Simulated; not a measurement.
# CoBr2, PBE: a self-consistent calculation at fixed positions

Program: an electronic-structure code (development build), plane waves with its own PAW datasets. The cell is a known structure type with other elements put in, at an estimated volume. It was generated, and needn't be a real material.

## Input

Lengths are in Å, energies in eV and positions fractional. Keys for the starting density, mixing and convergence are left out.

```yaml
crystal:
  lattice:
    - [3.652637, 0.0, 0.0]
    - [-1.826318, 3.163279, 0.0]
    - [0.0, -2.108849, 5.955341]
  atoms:
    - { symbol: Co, position: [0.0, 0.0, 0.0] }
    - { symbol: Br, position: [0.25, 0.5, 0.75] }
    - { symbol: Br, position: [0.75, 0.5, 0.25] }
kpoints:
  mp_grid: { grid: [6, 6, 3], shift: [0.0, 0.0, 0.5] }
magnetization:
  spin_polarized: false
scf:
  occupations: { method: fermi_dirac }
  lower_state_search: "off"
hamiltonian:
  pseudopotentials: { kind: paw }
  xc: pbe
basis:
  ecutwfc: 420
```

## Result

- Free energy: -10692.8136 eV per cell, -3564.2712 eV per atom (its zero depends on the PAW datasets)
- Energy extrapolated to zero smearing: -10692.7323 eV per cell
- Valence electrons: 31
- k-points at the start of the run: 34
- Spin: not polarised

Electrons near each atom are the smooth valence density's integral over a sphere (radii in Å: Co 1.39, Br 1.40). The spheres may overlap, only waves up to 11 Å⁻¹ are summed, and the values aren't ionic charges.

| Atom | Electrons |
|---|---|
| Co 1 | 16.27 |
| Br 2 | 6.07 |
| Br 3 | 6.07 |

Long-wave Fourier components of the smooth valence density, as the integral over the cell of the density times exp(-iG·r), in electrons:

| h k l | d, Å | Re | Im |
|---|---|---|---|
| 0 0 1 | 5.955 | 15.5 | 0.00 |
| 0 1 -1 | 3.115 | 12.8 | 0.00 |
| 1 -1 0 | 3.115 | 12.8 | 0.00 |
| 1 0 0 | 3.115 | 12.8 | 0.00 |
| 0 1 0 | 2.982 | 6.93 | 0.00 |
| 1 -1 1 | 2.982 | 6.93 | 0.00 |
| 1 0 -1 | 2.982 | 6.93 | 0.00 |
| 0 0 2 | 2.978 | 6.96 | 0.00 |
| 0 1 -2 | 2.581 | 15.5 | 0.00 |
| 1 0 1 | 2.581 | 15.5 | 0.00 |
| 1 -1 -1 | 2.581 | 15.5 | 0.00 |
| 0 1 1 | 2.369 | 10.9 | 0.00 |
| 1 0 -2 | 2.369 | 10.9 | 0.00 |
| 1 -1 2 | 2.369 | 10.9 | 0.00 |

This state isn't known to be the ground state. Spin polarisation was switched off, and a magnetic state may lie much lower.
